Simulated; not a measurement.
# H4Hf2, PBEsol: a self-consistent calculation at fixed positions

Program: an electronic-structure code (development build), plane waves with its own PAW datasets. The cell is a known structure type with other elements put in, at an estimated volume. It was generated, and needn't be a real material.

## Input

Lengths are in Å, energies in eV and positions fractional. Keys for the starting density, mixing and convergence are left out.

```yaml
crystal:
  lattice:
    - [0.0, 3.219515, 3.219515]
    - [3.219515, 0.0, 3.219515]
    - [3.219515, 3.219515, 0.0]
  atoms:
    - { symbol: H, position: [0.625, 0.625, 0.625] }
    - { symbol: H, position: [0.125, 0.625, 0.625] }
    - { symbol: H, position: [0.625, 0.625, 0.125] }
    - { symbol: H, position: [0.625, 0.125, 0.625] }
    - { symbol: Hf, position: [0.0, 0.0, 0.0] }
    - { symbol: Hf, position: [0.25, 0.25, 0.25] }
kpoints:
  mp_grid: { grid: [5, 5, 5], shift: [0.0, 0.0, 0.0] }
magnetization:
  spin_polarized: false
scf:
  occupations: { method: fermi_dirac }
  lower_state_search: "off"
hamiltonian:
  pseudopotentials: { kind: paw }
  xc: pbesol
basis:
  ecutwfc: 420
```

## Result

- Free energy: -31253.6028 eV per cell, -5208.9338 eV per atom (its zero depends on the PAW datasets)
- Energy extrapolated to zero smearing: -31253.5056 eV per cell
- Valence electrons: 56
- k-points at the start of the run: 10
- Spin: not polarised

Electrons near each atom are the smooth valence density's integral over a sphere (radii in Å: H 0.66, Hf 1.40). The spheres may overlap, only waves up to 11 Å⁻¹ are summed, and the values aren't ionic charges.

| Atom | Electrons |
|---|---|
| H 1 | 0.50 |
| H 2 | 0.50 |
| H 3 | 0.50 |
| H 4 | 0.50 |
| Hf 5 | 24.07 |
| Hf 6 | 24.07 |

Long-wave Fourier components of the smooth valence density, as its integral over the cell times exp(-iG·r), in electrons:

| h k l | d, Å | Re | Im |
|---|---|---|---|
| 1 1 1 | 3.718 | 18.5 | 18.5 |
| 0 1 0 | 3.718 | 18.5 | -18.5 |
| 1 0 0 | 3.718 | 18.5 | -18.5 |
| 0 0 1 | 3.718 | 18.5 | -18.5 |
| 1 1 2 | 2.276 | 27.9 | 0.00 |
| 1 2 1 | 2.276 | 27.9 | 0.00 |
| 1 -1 0 | 2.276 | 27.9 | 0.00 |
| 2 1 1 | 2.276 | 27.9 | 0.00 |
| 0 1 -1 | 2.276 | 27.9 | 0.00 |
| 1 0 -1 | 2.276 | 27.9 | 0.00 |
| 0 2 1 | 1.941 | 12.2 | 12.2 |
| 1 2 2 | 1.941 | 12.2 | -12.2 |
| 2 0 1 | 1.941 | 12.2 | 12.2 |
| 2 1 2 | 1.941 | 12.2 | -12.2 |

This state isn't known to be the ground state.
